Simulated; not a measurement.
# Ca2O2Ag, PBE with spin-orbit coupling: a self-consistent calculation at fixed positions

Program: an electronic-structure code (development build), plane waves with its own PAW datasets. The cell is a known structure type with other elements put in, at an estimated volume. It was generated, and needn't be a real material.

## Input

Lengths are in Å, energies in eV and positions fractional. Keys for the starting density, mixing and convergence are left out.

```yaml
crystal:
  lattice:
    - [0.0, 3.750488, 0.0]
    - [3.750488, 0.0, 0.0]
    - [1.875244, 1.875244, -5.944452]
  atoms:
    - { symbol: Ca, position: [0.34094, 0.34094, 0.31812] }
    - { symbol: Ca, position: [0.65906, 0.65906, 0.68188] }
    - { symbol: O, position: [0.25, 0.75, 0.5] }
    - { symbol: O, position: [0.75, 0.25, 0.5] }
    - { symbol: Ag, position: [0.0, 0.0, 0.0] }
kpoints:
  mp_grid: { grid: [5, 5, 3], shift: [0.0, 0.0, 0.5] }
magnetization:
  noncollinear: true
  spin_orbit: true
scf:
  occupations: { method: fermi_dirac, width: 0.0361 }
hamiltonian:
  pseudopotentials: { kind: paw_fr }
  xc: pbe
basis:
  ecutwfc: 420
```

## Result

- Free energy: -12364.0313 eV per cell, -2472.8063 eV per atom (its zero depends on the PAW datasets)
- Energy extrapolated to zero smearing: -12364.0190 eV per cell
- Valence electrons: 51
- k-points at the start of the run: 24
- Spin: spinor wavefunctions, with every site's spin moment under 0.01 μB

Electrons near each atom are the smooth valence density's integral over a sphere (radii in Å: Ca 1.40, O 0.95, Ag 1.40). The spheres may overlap, only waves up to 11 Å⁻¹ are summed, and the values aren't ionic charges.

| Atom | Electrons |
|---|---|
| Ca 1 | 8.94 |
| Ca 2 | 8.94 |
| O 3 | 5.65 |
| O 4 | 5.65 |
| Ag 5 | 17.96 |

Long-wave Fourier components of the smooth valence density, as its integral over the cell times exp(-iG·r), in electrons:

| h k l | d, Å | Re | Im |
|---|---|---|---|
| 0 0 1 | 5.944 | -1.50 | 0.00 |
| 0 1 0 | 3.577 | 7.13 | 0.00 |
| 0 1 1 | 3.577 | 7.13 | 0.00 |
| 1 0 0 | 3.577 | 7.13 | 0.00 |
| 1 0 1 | 3.577 | 7.13 | 0.00 |
| 0 0 2 | 2.972 | 14.2 | 0.00 |
| 0 1 2 | 2.724 | 22.1 | 0.00 |
| 0 1 -1 | 2.724 | 22.1 | 0.00 |
| 1 0 2 | 2.724 | 22.1 | 0.00 |
| 1 0 -1 | 2.724 | 22.1 | 0.00 |
| 1 1 1 | 2.652 | 13.3 | 0.00 |
| 1 -1 0 | 2.652 | 13.3 | 0.00 |
| 1 1 0 | 2.422 | 14.3 | 0.00 |
| 1 1 2 | 2.422 | 14.3 | 0.00 |

A later search on this cell and these settings reached a state 8.7 meV per atom lower, so the state above isn't the ground state.
